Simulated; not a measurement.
# Ir2Na2Sn8Ge, PBE: a self-consistent calculation at fixed positions

Program: an electronic-structure code (development build), plane waves with its own PAW datasets. The cell is a crystal's, with a point defect. It was generated, and needn't be a real material.

## Input

Lengths are in Å, energies in eV and positions fractional. Keys for the starting density, mixing and convergence are left out.

```yaml
crystal:
  lattice:
    - [0.071291, 6.938982, 0.144439]
    - [6.890182, 0.071291, -0.166774]
    - [3.624281, 3.380816, -5.822909]
  atoms:
    - { symbol: Ir, position: [0.237299, 0.242919, 0.522975] }
    - { symbol: Ir, position: [0.760748, 0.770869, 0.49846] }
    - { symbol: Na, position: [0.004131, 0.991017, 0.998683] }
    - { symbol: Na, position: [0.519343, 0.512798, 0.985422] }
    - { symbol: Sn, position: [0.705546, 0.549607, 0.24739] }
    - { symbol: Sn, position: [0.510997, 0.006404, 0.289317] }
    - { symbol: Sn, position: [0.02376, 0.210884, 0.260258] }
    - { symbol: Sn, position: [0.195989, 0.691975, 0.256355] }
    - { symbol: Sn, position: [0.812842, 0.29344, 0.700471] }
    - { symbol: Sn, position: [0.978126, 0.785705, 0.764991] }
    - { symbol: Sn, position: [0.485473, 0.967452, 0.736807] }
    - { symbol: Sn, position: [0.298544, 0.471741, 0.715854] }
    - { symbol: Ge, position: [0.122361, 0.681644, 0.972945] }
kpoints:
  mp_grid: { grid: [3, 3, 3], shift: [0.0, 0.5, 0.0] }
magnetization:
  spin_polarized: false
scf:
  occupations: { method: fermi_dirac }
  lower_state_search: "off"
hamiltonian:
  pseudopotentials: { kind: paw }
  xc: pbe
basis:
  ecutwfc: 420
```

## Result

- Free energy: -79326.4316 eV per cell, -6102.0332 eV per atom (its zero depends on the PAW datasets)
- Energy extrapolated to zero smearing: -79326.3378 eV per cell
- Valence electrons: 178
- k-points at the start of the run: 14
- Spin: not polarised

Electrons near each atom are the smooth valence density's integral over a sphere (radii in Å: Ir 1.40, Na 1.40, Sn 1.40, Ge 1.40). The spheres may overlap, only waves up to 11 Å⁻¹ are summed, and the values aren't ionic charges.

| Atom | Electrons |
|---|---|
| Ir 1 | 15.90 |
| Ir 2 | 15.83 |
| Na 3 | 8.79 |
| Na 4 | 8.55 |
| Sn 5 | 12.33 |
| Sn 6 | 12.17 |
| Sn 7 | 12.23 |
| Sn 8 | 12.37 |
| Sn 9 | 12.22 |
| Sn 10 | 12.73 |
| Sn 11 | 12.39 |
| Sn 12 | 12.23 |
| Ge 13 | 14.00 |

Long-wave Fourier components of the smooth valence density, as its integral over the cell times exp(-iG·r), in electrons:

| h k l | d, Å | Re | Im |
|---|---|---|---|
| 1 0 0 | 6.068 | 12.8 | -8.47 |
| 0 1 1 | 6.053 | -5.97 | 17.1 |
| 1 0 1 | 5.842 | 13.1 | -7.22 |
| 0 0 1 | 5.803 | -10.7 | 4.34 |
| 0 1 0 | 5.795 | -3.94 | 15.5 |
| 1 1 1 | 4.940 | 19.6 | 11.0 |
| 1 -1 0 | 4.831 | 7.38 | -0.30 |
| 1 -1 -1 | 3.837 | -14.5 | -9.63 |
| 1 1 2 | 3.771 | -9.65 | 9.69 |
| 1 1 0 | 3.752 | -6.99 | 8.39 |
| 1 -1 1 | 3.600 | -12.9 | -10.0 |
| 2 0 1 | 3.466 | 9.97 | -13.6 |
| 0 1 2 | 3.446 | -14.1 | 12.1 |
| 1 0 -1 | 3.442 | 6.02 | -7.44 |

This state isn't known to be the ground state.
